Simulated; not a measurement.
# Te4Sb2Ag2, r2SCAN: a self-consistent calculation at fixed positions

Program: an electronic-structure code (development build), plane waves with its own PAW datasets. The cell is strained, with displaced atoms. It was generated, and needn't be a real material.

## Input

Lengths are in Å, energies in eV and positions fractional. Keys for the starting density, mixing and convergence are left out.

```yaml
crystal:
  lattice:
    - [4.365457, -0.044044, -6.070413]
    - [0.001012, 4.357093, 0.031859]
    - [4.397903, 0.046068, 6.093356]
  atoms:
    - { symbol: Te, position: [0.001412, 0.996377, 0.007396] }
    - { symbol: Te, position: [0.503202, 0.996588, 0.498767] }
    - { symbol: Te, position: [0.998262, 0.504144, 0.496102] }
    - { symbol: Te, position: [0.49845, 0.502308, 0.002717] }
    - { symbol: Sb, position: [0.245756, 0.008641, 0.751024] }
    - { symbol: Sb, position: [0.754881, 0.991109, 0.255856] }
    - { symbol: Ag, position: [0.247023, 0.500065, 0.251027] }
    - { symbol: Ag, position: [0.753657, 0.490453, 0.754478] }
kpoints:
  mp_grid: { grid: [3, 4, 3], shift: [0.0, 0.5, 0.0] }
magnetization:
  spin_polarized: false
scf:
  occupations: { method: fermi_dirac }
  lower_state_search: "off"
hamiltonian:
  pseudopotentials: { kind: paw }
  xc: r2scan
basis:
  ecutwfc: 500
```

## Result

- Free energy: -56185.7331 eV per cell, -7023.2166 eV per atom (its zero depends on the PAW datasets)
- Energy extrapolated to zero smearing: -56185.6817 eV per cell
- Valence electrons: 132
- k-points at the start of the run: 18
- Spin: not polarised

Electrons near each atom are the smooth valence density's integral over a sphere (radii in Å: Te 1.40, Sb 1.40, Ag 1.40). The spheres may overlap, only waves up to 11 Å⁻¹ are summed, and the values aren't ionic charges.

| Atom | Electrons |
|---|---|
| Te 1 | 14.05 |
| Te 2 | 14.04 |
| Te 3 | 14.06 |
| Te 4 | 14.04 |
| Sb 5 | 12.91 |
| Sb 6 | 12.94 |
| Ag 7 | 17.90 |
| Ag 8 | 17.88 |

Long-wave Fourier components of the smooth valence density, as the integral over the cell of the density times exp(-iG·r), in electrons:

| h k l | d, Å | Re | Im |
|---|---|---|---|
| 0 0 1 | 7.128 | -0.03 | -1.36 |
| 1 0 0 | 7.092 | 1.48 | 0.17 |
| 1 0 -1 | 6.081 | 8.63 | -0.03 |
| 1 0 1 | 4.382 | -8.39 | -1.09 |
| 0 1 0 | 4.357 | -8.36 | 0.12 |
| 0 1 1 | 3.732 | 1.38 | -0.26 |
| 1 -1 0 | 3.726 | 0.25 | 0.02 |
| 0 1 -1 | 3.703 | -2.64 | -0.06 |
| 1 1 0 | 3.699 | -0.27 | 0.26 |
| 1 0 -2 | 3.687 | 0.03 | 0.42 |
| 2 0 -1 | 3.672 | 0.03 | 1.26 |
| 1 -1 -1 | 3.567 | -5.22 | 0.24 |
| 0 0 2 | 3.564 | -5.28 | 1.17 |
| 2 0 0 | 3.546 | -5.24 | 0.02 |

This state isn't known to be the ground state.
